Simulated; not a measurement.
# Mg7S8, PBE: a self-consistent calculation at fixed positions

Program: an electronic-structure code (development build), plane waves with its own PAW datasets. The cell is a crystal's, with a point defect. It was generated, and needn't be a real material.

## Input

Lengths are in Å, energies in eV and positions fractional. Keys for the starting density, mixing and convergence are left out.

```yaml
crystal:
  lattice:
    - [0.0, 5.23313325, 5.23313325]
    - [5.23313325, 0.0, 5.23313325]
    - [5.23313325, 5.23313325, 0.0]
  atoms:
    - { symbol: Mg, position: [0.0, 0.0, 0.5] }
    - { symbol: Mg, position: [0.0, 0.5, 0.0] }
    - { symbol: Mg, position: [0.0, 0.5, 0.5] }
    - { symbol: Mg, position: [0.5, 0.0, 0.0] }
    - { symbol: Mg, position: [0.5, 0.0, 0.5] }
    - { symbol: Mg, position: [0.5, 0.5, 0.0] }
    - { symbol: Mg, position: [0.5, 0.5, 0.5] }
    - { symbol: S, position: [0.25, 0.25, 0.25] }
    - { symbol: S, position: [0.25, 0.25, 0.75], spin: 0.1667 }
    - { symbol: S, position: [0.25, 0.75, 0.25], spin: 0.1667 }
    - { symbol: S, position: [0.25, 0.75, 0.75], spin: 0.1667 }
    - { symbol: S, position: [0.75, 0.25, 0.25], spin: 0.1667 }
    - { symbol: S, position: [0.75, 0.25, 0.75], spin: 0.1667 }
    - { symbol: S, position: [0.75, 0.75, 0.25], spin: 0.1667 }
    - { symbol: S, position: [0.75, 0.75, 0.75] }
kpoints:
  mp_grid: { grid: [3, 3, 3], shift: [0.0, 0.0, 0.0] }
magnetization:
  spin_polarized: true
scf:
  occupations: { method: fermi_dirac, width: 0.0123 }
hamiltonian:
  pseudopotentials: { kind: paw }
  xc: pbe
basis:
  ecutwfc: 420
total_charge: -1
```

## Result

- Free energy: -20695.4472 eV per cell, -1379.6965 eV per atom (its zero depends on the PAW datasets)
- Energy extrapolated to zero smearing: -20695.4422 eV per cell
- Valence electrons: 119
- k-points at the start of the run: 4
- Spin: collinear
- Total spin moment of the cell: about 0.8 μB

Electrons near each atom are the smooth valence density's integral over a sphere (radii in Å: Mg 1.40, S 1.32). The spheres may overlap, only waves up to 11 Å⁻¹ are summed, and the values aren't ionic charges. The spin moments are the program's own, from other spheres that don't overlap.

| Atom | Electrons | Spin moment, μB |
|---|---|---|
| Mg 1 | 8.97 | 0.00 |
| Mg 2 | 8.97 | 0.00 |
| Mg 3 | 8.97 | 0.00 |
| Mg 4 | 8.97 | 0.00 |
| Mg 5 | 8.97 | 0.00 |
| Mg 6 | 8.97 | 0.00 |
| Mg 7 | 9.04 | 0.01 |
| S 8 | 5.47 | 0.02 |
| S 9 | 5.39 | 0.10 |
| S 10 | 5.39 | 0.10 |
| S 11 | 5.39 | 0.10 |
| S 12 | 5.39 | 0.10 |
| S 13 | 5.39 | 0.10 |
| S 14 | 5.39 | 0.10 |
| S 15 | 5.47 | 0.02 |

Long-wave Fourier components of the smooth valence density, as its integral over the cell times exp(-iG·r), in electrons:

| h k l | d, Å | Re | Im |
|---|---|---|---|
| 0 0 1 | 6.043 | -8.83 | 0.00 |
| 0 1 0 | 6.043 | -8.83 | 0.00 |
| 1 0 0 | 6.043 | -8.83 | 0.00 |
| 1 1 1 | 6.043 | -8.83 | 0.00 |
| 0 1 1 | 5.233 | -8.37 | 0.00 |
| 1 0 1 | 5.233 | -8.37 | 0.00 |
| 1 1 0 | 5.233 | -8.37 | 0.00 |
| 0 1 -1 | 3.700 | -7.57 | 0.00 |
| 1 0 -1 | 3.700 | -7.57 | 0.00 |
| 1 1 2 | 3.700 | -7.57 | 0.00 |
| 1 2 1 | 3.700 | -7.57 | 0.00 |
| 1 -1 0 | 3.700 | -7.57 | 0.00 |
| 2 1 1 | 3.700 | -7.57 | 0.00 |
| 0 1 2 | 3.156 | -7.18 | 0.00 |

This state isn't known to be the ground state.
